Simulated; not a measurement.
# S2NaTi, a composed functional: a self-consistent calculation at fixed positions

Program: an electronic-structure code (development build), plane waves with its own PAW datasets. The cell is a crystal's, with a point defect. It was generated, and needn't be a real material.

## Input

Lengths are in Å, energies in eV and positions fractional. Keys for the starting density, mixing and convergence are left out.

```yaml
crystal:
  lattice:
    - [1.760882, 3.024085, 0.0182]
    - [-1.737621, 3.010655, -0.003773]
    - [-1.701923, 1.015544, 6.852259]
  atoms:
    - { symbol: S, position: [0.999085, 0.002905, 0.996666] }
    - { symbol: Na, position: [0.484899, 0.011916, 0.491833] }
    - { symbol: Ti, position: [0.268509, 0.457952, 0.814556], spin: 1.0 }
    - { symbol: S, position: [0.721539, 0.560366, 0.182575] }
kpoints:
  mp_grid: { grid: [6, 6, 3], shift: [0, 0, 0] }
magnetization:
  spin_polarized: true
scf:
  occupations: { method: gaussian, width: 0.2733 }
hamiltonian:
  pseudopotentials: { kind: paw }
  xc:
    exchange: pbe
    correlation: pbe
    exx: { coeff: 0.32, omega: 0.304 }
basis:
  ecutwfc: 420
```

## Result

- Free energy: -5788.6415 eV per cell, -1447.1604 eV per atom (its zero depends on the PAW datasets)
- Energy extrapolated to zero smearing: -5788.6027 eV per cell
- Valence electrons: 33
- k-points at the start of the run: 56
- Spin: collinear
- Total spin moment of the cell: about -2.0 μB

Electrons near each atom are the smooth valence density's integral over a sphere (radii in Å: S 1.32, Na 1.40, Ti 1.40). The spheres may overlap, only waves up to 11 Å⁻¹ are summed, and the values aren't ionic charges. The spin moments are the program's own, from other spheres that don't overlap.

| Atom | Electrons | Spin moment, μB |
|---|---|---|
| S 1 | 5.69 | 0.00 |
| Na 2 | 8.40 | -0.07 |
| Ti 3 | 10.97 | -0.96 |
| S 4 | 5.35 | -0.18 |

Long-wave Fourier components of the smooth valence density, as its integral over the cell times exp(-iG·r), in electrons:

| h k l | d, Å | Re | Im |
|---|---|---|---|
| 0 0 1 | 6.860 | 3.13 | 4.77 |
| 0 0 2 | 3.430 | 2.47 | 4.50 |
| 1 0 0 | 3.010 | -5.35 | -5.24 |
| 1 1 0 | 2.983 | -5.67 | 4.40 |
| 0 1 1 | 2.981 | -5.22 | -4.38 |
| 1 0 -1 | 2.902 | -0.15 | -1.31 |
| 0 1 0 | 2.901 | -0.10 | -1.57 |
| 1 1 1 | 2.899 | -0.23 | 1.88 |
| 1 0 1 | 2.631 | 15.5 | -1.11 |
| 1 1 -1 | 2.597 | 15.2 | 1.92 |
| 0 1 2 | 2.593 | 15.3 | -2.21 |
| 0 1 -1 | 2.443 | -9.31 | 4.16 |
| 1 1 2 | 2.439 | -9.08 | -4.00 |
| 1 0 -2 | 2.428 | -9.28 | 3.19 |

This state isn't known to be the ground state.
